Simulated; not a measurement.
# SiF6N2, HSE06: a self-consistent calculation at fixed positions

Program: an electronic-structure code (development build), plane waves with its own PAW datasets. The cell is strained, with displaced atoms. It was generated, and needn't be a real material.

## Input

Lengths are in Å, energies in eV and positions fractional. Keys for the starting density, mixing and convergence are left out.

```yaml
crystal:
  lattice:
    - [5.684044, -0.0144, -0.029184]
    - [-2.854493, 5.031078, -0.018491]
    - [-0.024168, -0.031635, 4.689252]
  atoms:
    - { symbol: Si, position: [0.000251, 0.002056, 0.999564] }
    - { symbol: F, position: [0.135697, 0.865648, 0.196751] }
    - { symbol: F, position: [0.136699, 0.271899, 0.203033] }
    - { symbol: F, position: [0.725329, 0.868085, 0.192071] }
    - { symbol: F, position: [0.870217, 0.138314, 0.806768] }
    - { symbol: F, position: [0.271752, 0.137946, 0.800646] }
    - { symbol: F, position: [0.866317, 0.728192, 0.796586] }
    - { symbol: "N", position: [0.329152, 0.670742, 0.25079] }
    - { symbol: "N", position: [0.672311, 0.334501, 0.74861] }
kpoints:
  mp_grid: { grid: [2, 2, 3], shift: [0, 0, 0] }
magnetization:
  spin_polarized: false
scf:
  occupations: { method: gaussian, width: 0.0723 }
hamiltonian:
  pseudopotentials: { kind: paw }
  xc: hse06
basis:
  ecutwfc: 420
```

## Result

The hybrid ran on the mesh above. Its free energy and density were then corrected to a 4×4×4 mesh, by adding the change that a PBE run showed between the two meshes.

- Free energy: -6238.5031 eV per cell, -693.1670 eV per atom (its zero depends on the PAW datasets)
- Valence electrons: 56
- k-points at the start of the run: 8
- Spin: not polarised

Electrons near each atom are the smooth valence density's integral over a sphere (radii in Å: Si 1.40, F 0.96, N 1.02). The spheres may overlap, only waves up to 11 Å⁻¹ are summed, and the values aren't ionic charges.

| Atom | Electrons |
|---|---|
| Si 1 | 9.39 |
| F 2 | 6.81 |
| F 3 | 6.80 |
| F 4 | 6.81 |
| F 5 | 6.83 |
| F 6 | 6.80 |
| F 7 | 6.79 |
| N 8 | 3.88 |
| N 9 | 3.87 |

Long-wave Fourier components of the smooth valence density, as its integral over the cell times exp(-iG·r), in electrons:

| h k l | d, Å | Re | Im |
|---|---|---|---|
| 0 1 0 | 5.024 | 13.4 | -0.24 |
| 1 -1 0 | 4.958 | 13.0 | 0.15 |
| 1 0 0 | 4.936 | 13.6 | -0.25 |
| 0 0 1 | 4.689 | 14.2 | 0.06 |
| 0 1 -1 | 3.451 | -5.19 | 0.29 |
| 1 0 -1 | 3.426 | 16.7 | -0.08 |
| 1 -1 -1 | 3.411 | -5.94 | 0.06 |
| 0 1 1 | 3.405 | 16.7 | -0.32 |
| 1 -1 1 | 3.402 | 16.7 | 0.76 |
| 1 0 1 | 3.373 | -5.75 | 0.55 |
| 1 -2 0 | 2.892 | -0.40 | 0.73 |
| 1 1 0 | 2.879 | -0.44 | -0.30 |
| 2 -1 0 | 2.842 | -0.38 | -0.26 |
| 0 2 0 | 2.512 | -14.5 | 0.14 |

This state isn't known to be the ground state.
